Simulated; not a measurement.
# Ba2Zn2F8, r2SCAN: a self-consistent calculation at fixed positions

Program: an electronic-structure code (development build), plane waves with its own PAW datasets. The cell is strained, with displaced atoms. It was generated, and needn't be a real material.

## Input

Lengths are in Å, energies in eV and positions fractional. Keys for the starting density, mixing and convergence are left out.

```yaml
crystal:
  lattice:
    - [4.207685, 0.005363, 0.062745]
    - [2.094547, -7.311736, -0.154656]
    - [-0.087391, -0.149488, -5.957343]
  atoms:
    - { symbol: Ba, position: [0.840646, 0.314079, 0.548666] }
    - { symbol: Ba, position: [0.167378, 0.73096, 0.058593] }
    - { symbol: Zn, position: [0.38842, 0.198273, 0.022196] }
    - { symbol: Zn, position: [0.570144, 0.817518, 0.479642] }
    - { symbol: F, position: [0.296183, 0.374317, 0.792057] }
    - { symbol: F, position: [0.70222, 0.591447, 0.301048] }
    - { symbol: F, position: [0.350442, 0.323896, 0.266882] }
    - { symbol: F, position: [0.687734, 0.66577, 0.754501] }
    - { symbol: F, position: [0.431162, 0.056289, 0.660393] }
    - { symbol: F, position: [0.506082, 0.925303, 0.200524] }
    - { symbol: F, position: [0.889782, 0.168994, 0.961717] }
    - { symbol: F, position: [0.114171, 0.828878, 0.53045] }
kpoints:
  mp_grid: { grid: [5, 3, 3], shift: [0.5, 0.5, 0.0] }
magnetization:
  spin_polarized: false
scf:
  occupations: { method: fermi_dirac }
  lower_state_search: "off"
hamiltonian:
  pseudopotentials: { kind: paw }
  xc: r2scan
basis:
  ecutwfc: 500
```

## Result

- Free energy: -25074.2220 eV per cell, -2089.5185 eV per atom (its zero depends on the PAW datasets)
- Energy extrapolated to zero smearing: -25074.2220 eV per cell
- Valence electrons: 100
- k-points at the start of the run: 23
- Spin: not polarised

Electrons near each atom are the smooth valence density's integral over a sphere (radii in Å: Ba 1.40, Zn 1.40, F 0.96). The spheres may overlap, only waves up to 11 Å⁻¹ are summed, and the values aren't ionic charges.

| Atom | Electrons |
|---|---|
| Ba 1 | 7.39 |
| Ba 2 | 7.31 |
| Zn 3 | 11.98 |
| Zn 4 | 12.08 |
| F 5 | 6.79 |
| F 6 | 6.78 |
| F 7 | 6.80 |
| F 8 | 6.74 |
| F 9 | 6.72 |
| F 10 | 6.81 |
| F 11 | 6.73 |
| F 12 | 6.74 |

Long-wave Fourier components of the smooth valence density, as its integral over the cell times exp(-iG·r), in electrons:

| h k l | d, Å | Re | Im |
|---|---|---|---|
| 0 1 0 | 7.307 | 5.98 | -0.43 |
| 0 0 1 | 5.950 | -2.79 | -0.74 |
| 0 1 1 | 4.732 | 5.03 | -17.9 |
| 0 1 -1 | 4.504 | -5.04 | -18.0 |
| 1 0 0 | 4.044 | -22.5 | -3.94 |
| 1 1 0 | 4.041 | -19.7 | -5.62 |
| 0 2 0 | 3.654 | -23.6 | 4.52 |
| 1 0 -1 | 3.412 | 2.52 | -16.1 |
| 1 1 -1 | 3.365 | 1.90 | 11.9 |
| 1 1 1 | 3.321 | 0.89 | 15.3 |
| 1 0 1 | 3.280 | 2.67 | -3.54 |
| 1 -1 0 | 3.186 | 5.41 | -4.23 |
| 0 2 1 | 3.186 | 2.19 | -18.8 |
| 1 2 0 | 3.182 | 11.6 | 0.81 |

This state isn't known to be the ground state.
